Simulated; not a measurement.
# CsF6Nb, BLYP: a self-consistent calculation at fixed positions

Program: an electronic-structure code (development build), plane waves with its own PAW datasets. The cell is strained, with displaced atoms. It was generated, and needn't be a real material.

## Input

Lengths are in Å, energies in eV and positions fractional. Keys for the starting density, mixing and convergence are left out.

```yaml
crystal:
  lattice:
    - [3.924937, 2.269818, 2.713069]
    - [-4.012541, 2.3034, 2.81168]
    - [-0.014719, -4.543859, 2.737872]
  atoms:
    - { symbol: Cs, position: [0.014161, 0.023349, 0.99241] }
    - { symbol: F, position: [0.203276, 0.570903, 0.318848] }
    - { symbol: F, position: [0.293812, 0.21274, 0.580633] }
    - { symbol: F, position: [0.589538, 0.308651, 0.217615] }
    - { symbol: F, position: [0.781922, 0.407592, 0.689146] }
    - { symbol: F, position: [0.704358, 0.79899, 0.417235] }
    - { symbol: F, position: [0.40142, 0.679335, 0.78396] }
    - { symbol: Nb, position: [0.510399, 0.490062, 0.494366] }
kpoints:
  mp_grid: { grid: [4, 4, 4], shift: [0.0, 0.0, 0.0] }
magnetization:
  spin_polarized: false
scf:
  occupations: { method: fermi_dirac }
  lower_state_search: "off"
hamiltonian:
  pseudopotentials: { kind: paw }
  xc: blyp
basis:
  ecutwfc: 420
```

## Result

- Free energy: -15128.4258 eV per cell, -1891.0532 eV per atom (its zero depends on the PAW datasets)
- Energy extrapolated to zero smearing: -15128.4258 eV per cell
- Valence electrons: 64
- k-points at the start of the run: 36
- Spin: not polarised

Electrons near each atom are the smooth valence density's integral over a sphere (radii in Å: Cs 1.40, F 0.96, Nb 1.40). The spheres may overlap, only waves up to 11 Å⁻¹ are summed, and the values aren't ionic charges.

| Atom | Electrons |
|---|---|
| Cs 1 | 6.68 |
| F 2 | 6.74 |
| F 3 | 6.74 |
| F 4 | 6.79 |
| F 5 | 6.79 |
| F 6 | 6.71 |
| F 7 | 6.73 |
| Nb 8 | 12.67 |

Long-wave Fourier components of the smooth valence density, as its integral over the cell times exp(-iG·r), in electrons:

| h k l | d, Å | Re | Im |
|---|---|---|---|
| 0 1 0 | 5.356 | -16.8 | -2.50 |
| 0 0 1 | 5.246 | -17.6 | -0.01 |
| 1 0 0 | 5.221 | -15.0 | -0.17 |
| 1 -1 0 | 3.968 | 12.6 | -0.04 |
| 0 1 -1 | 3.964 | 12.8 | 0.01 |
| 1 0 -1 | 3.935 | 10.8 | -0.98 |
| 0 1 1 | 3.563 | 12.3 | 0.29 |
| 1 1 0 | 3.545 | 12.7 | 0.44 |
| 1 0 1 | 3.504 | 12.7 | -0.48 |
| 1 -1 -1 | 3.179 | -8.75 | 0.71 |
| 1 1 -1 | 3.164 | -8.85 | -2.92 |
| 1 -1 1 | 3.150 | -9.69 | 0.41 |
| 1 1 1 | 2.753 | 21.0 | 0.29 |
| 0 2 0 | 2.678 | -2.56 | 0.89 |

This state isn't known to be the ground state.
